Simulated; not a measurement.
# Cd2Co2Si2, PBE: a self-consistent calculation at fixed positions

Program: an electronic-structure code (development build), plane waves with its own PAW datasets. The cell is a known structure type with other elements put in, then strained and with its atoms displaced. It was generated, and needn't be a real material.

## Input

Lengths are in Å, energies in eV and positions fractional. Keys for the starting density, mixing and convergence are left out.

```yaml
crystal:
  lattice:
    - [2.132668, 3.543872, 0.129784]
    - [-2.140678, 3.548496, 0.063499]
    - [0.114755, 0.193192, 7.025355]
  atoms:
    - { symbol: Cd, position: [0.040489, 0.979276, 0.996184] }
    - { symbol: Cd, position: [0.977594, 0.968951, 0.512008] }
    - { symbol: Co, position: [0.305142, 0.31217, 0.2426] }
    - { symbol: Co, position: [0.691974, 0.654798, 0.800275] }
    - { symbol: Si, position: [0.387139, 0.29467, 0.749498] }
    - { symbol: Si, position: [0.6912, 0.565779, 0.238004] }
kpoints:
  mp_grid: { grid: [5, 5, 3], shift: [0.0, 0.0, 0.5] }
magnetization:
  spin_polarized: false
scf:
  occupations: { method: fermi_dirac }
  lower_state_search: "off"
hamiltonian:
  pseudopotentials: { kind: paw }
  xc: pbe
basis:
  ecutwfc: 420
```

## Result

- Free energy: -28031.1361 eV per cell, -4671.8560 eV per atom (its zero depends on the PAW datasets)
- Energy extrapolated to zero smearing: -28031.0545 eV per cell
- Valence electrons: 82
- k-points at the start of the run: 38
- Spin: not polarised

Electrons near each atom are the smooth valence density's integral over a sphere (radii in Å: Cd 1.40, Co 1.39, Si 1.40). The spheres may overlap, only waves up to 11 Å⁻¹ are summed, and the values aren't ionic charges.

| Atom | Electrons |
|---|---|
| Cd 1 | 18.78 |
| Cd 2 | 18.66 |
| Co 3 | 16.62 |
| Co 4 | 16.61 |
| Si 5 | 3.26 |
| Si 6 | 3.31 |

Long-wave Fourier components of the smooth valence density, as its integral over the cell times exp(-iG·r), in electrons:

| h k l | d, Å | Re | Im |
|---|---|---|---|
| 0 0 1 | 7.015 | 5.98 | 1.06 |
| 0 1 0 | 3.664 | 14.7 | 2.61 |
| 1 0 0 | 3.652 | 18.1 | -1.30 |
| 1 1 0 | 3.542 | 10.2 | 0.89 |
| 0 0 2 | 3.507 | 1.81 | 5.00 |
| 1 0 1 | 3.316 | -24.1 | -1.46 |
| 0 1 1 | 3.249 | -23.3 | 2.17 |
| 0 1 -1 | 3.246 | 18.5 | 1.71 |
| 1 1 1 | 3.234 | 14.3 | -5.98 |
| 1 0 -1 | 3.168 | 19.9 | -3.02 |
| 1 1 -1 | 3.095 | -18.2 | -12.6 |
| 1 0 2 | 2.603 | 24.6 | -2.70 |
| 1 1 2 | 2.563 | 43.8 | -1.84 |
| 0 1 2 | 2.535 | 27.1 | 2.51 |

This state isn't known to be the ground state.
